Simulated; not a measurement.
# PC, PBE: a self-consistent calculation at fixed positions

Program: an electronic-structure code (development build), plane waves with its own PAW datasets. The system is an isolated atom, molecule or cluster in a periodic box.

## Input

Lengths are in Å, energies in eV and positions fractional. Keys for the starting density, mixing and convergence are left out.

```yaml
crystal:
  lattice:
    - [10.284462, 0.0, 0.0]
    - [0.0, 9.09147, 0.0]
    - [0.0, 0.0, 8.98914]
  atoms:
    - { symbol: P, position: [0.585273007, 0.455550182, 0.516994731], spin: 0.5 }
    - { symbol: C, position: [0.414726993, 0.544449818, 0.483005269], spin: 0.5 }
kpoints:
  mp_grid: { grid: [1, 1, 1], shift: [0.0, 0.0, 0.0] }
magnetization:
  spin_polarized: true
scf:
  occupations: { method: fermi_dirac }
hamiltonian:
  pseudopotentials: { kind: paw }
  xc: pbe
basis:
  ecutwfc: 420
```

## Result

- Free energy: -999.4816 eV per cell, -499.7408 eV per atom (its zero depends on the PAW datasets)
- Energy extrapolated to zero smearing: -999.4027 eV per cell
- Valence electrons: 9
- k-points at the start of the run: 1
- Spin: collinear
- Total spin moment of the cell: about 1.0 μB

Electrons near each atom are the smooth valence density's integral over a sphere (radii in Å: P 1.39, C 1.06). The spheres may overlap, only waves up to 11 Å⁻¹ are summed, and the values aren't ionic charges. The spin moments are the program's own, from other spheres that don't overlap.

| Atom | Electrons | Spin moment, μB |
|---|---|---|
| P 1 | 4.07 | 0.17 |
| C 2 | 3.12 | 0.19 |

Long-wave Fourier components of the smooth valence density, as its integral over the cell times exp(-iG·r), in electrons:

| h k l | d, Å | Re | Im |
|---|---|---|---|
| 1 0 0 | 10.284 | -7.13 | 0.25 |
| 0 1 0 | 9.091 | -7.83 | -0.12 |
| 0 0 1 | 8.989 | -8.09 | 0.04 |
| 1 1 0 | 6.812 | 7.31 | -0.07 |
| 1 -1 0 | 6.812 | 5.13 | -0.22 |
| 1 0 1 | 6.768 | 6.00 | -0.17 |
| 1 0 -1 | 6.768 | 6.84 | -0.11 |
| 0 1 1 | 6.392 | 7.28 | 0.04 |
| 0 1 -1 | 6.392 | 6.83 | 0.08 |
| 1 1 1 | 5.429 | -6.41 | 0.03 |
| 1 1 -1 | 5.429 | -6.79 | 0.01 |
| 1 -1 1 | 5.429 | -4.09 | 0.10 |
| 1 -1 -1 | 5.429 | -5.17 | 0.07 |
| 2 0 0 | 5.142 | 3.13 | -0.08 |

This state isn't known to be the ground state.
